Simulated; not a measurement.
# Ga12Y2, a composed functional: a self-consistent calculation at fixed positions

Program: an electronic-structure code (development build), plane waves with its own PAW datasets. The cell is strained, with displaced atoms. It was generated, and needn't be a real material.

## Input

Lengths are in Å, energies in eV and positions fractional. Keys for the starting density, mixing and convergence are left out.

```yaml
crystal:
  lattice:
    - [5.715641, -0.093484, -0.029343]
    - [-0.093484, 6.064767, -0.011245]
    - [-0.037248, -0.014274, 7.529312]
  atoms:
    - { symbol: Ga, position: [0.989258, 0.972384, 0.168885] }
    - { symbol: Ga, position: [0.989145, 0.007374, 0.836817] }
    - { symbol: Ga, position: [0.497882, 0.500108, 0.842753] }
    - { symbol: Ga, position: [0.502113, 0.49277, 0.163146] }
    - { symbol: Ga, position: [0.688093, 0.190685, 0.34433] }
    - { symbol: Ga, position: [0.809002, 0.659101, 0.348236] }
    - { symbol: Ga, position: [0.299059, 0.809154, 0.350608] }
    - { symbol: Ga, position: [0.168315, 0.308435, 0.360017] }
    - { symbol: Ga, position: [0.690833, 0.805698, 0.637572] }
    - { symbol: Ga, position: [0.8258, 0.340782, 0.638385] }
    - { symbol: Ga, position: [0.308671, 0.178792, 0.653069] }
    - { symbol: Ga, position: [0.183746, 0.67342, 0.645802] }
    - { symbol: "Y", position: [0.002431, 0.503425, 0.999822] }
    - { symbol: "Y", position: [0.50658, 0.993219, 0.983295] }
kpoints:
  mp_grid: { grid: [3, 3, 3], shift: [0.0, 0.0, 0.5] }
magnetization:
  spin_polarized: false
scf:
  occupations: { method: fermi_dirac }
  lower_state_search: "off"
hamiltonian:
  pseudopotentials: { kind: paw }
  xc:
    exchange: { pbe: { weight: 1.0, kappa: 1.278, mu: 0.1704 } }
    correlation: { pbe: { weight: 1.0, beta: 0.0396 } }
basis:
  ecutwfc: 420
```

## Result

- Free energy: -52915.9129 eV per cell, -3779.7081 eV per atom (its zero depends on the PAW datasets)
- Energy extrapolated to zero smearing: -52915.8852 eV per cell
- Valence electrons: 178
- k-points at the start of the run: 14
- Spin: not polarised

Electrons near each atom are the smooth valence density's integral over a sphere (radii in Å: Ga 1.40, Y 1.40). The spheres may overlap, only waves up to 11 Å⁻¹ are summed, and the values aren't ionic charges.

| Atom | Electrons |
|---|---|
| Ga 1 | 12.32 |
| Ga 2 | 12.28 |
| Ga 3 | 12.31 |
| Ga 4 | 12.35 |
| Ga 5 | 12.12 |
| Ga 6 | 12.20 |
| Ga 7 | 12.11 |
| Ga 8 | 12.09 |
| Ga 9 | 12.09 |
| Ga 10 | 12.07 |
| Ga 11 | 12.15 |
| Ga 12 | 12.12 |
| Y 13 | 8.91 |
| Y 14 | 8.89 |

Long-wave Fourier components of the smooth valence density, as its integral over the cell times exp(-iG·r), in electrons:

| h k l | d, Å | Re | Im |
|---|---|---|---|
| 0 0 1 | 7.529 | -14.5 | -0.46 |
| 0 1 0 | 6.062 | -4.84 | 1.42 |
| 1 0 0 | 5.713 | 3.51 | 1.86 |
| 0 1 -1 | 4.731 | 1.63 | 0.27 |
| 0 1 1 | 4.713 | 2.94 | 1.27 |
| 1 0 -1 | 4.574 | -5.47 | 1.61 |
| 1 0 1 | 4.529 | -0.87 | -0.26 |
| 1 -1 0 | 4.225 | 13.9 | -2.10 |
| 1 1 0 | 4.093 | 13.6 | -1.41 |
| 0 0 2 | 3.764 | -27.3 | 1.37 |
| 1 -1 -1 | 3.692 | 18.5 | -0.71 |
| 1 -1 1 | 3.677 | 13.0 | 2.06 |
| 1 1 -1 | 3.611 | 15.2 | 9.56 |
| 1 1 1 | 3.581 | 17.6 | 0.62 |

This state isn't known to be the ground state.
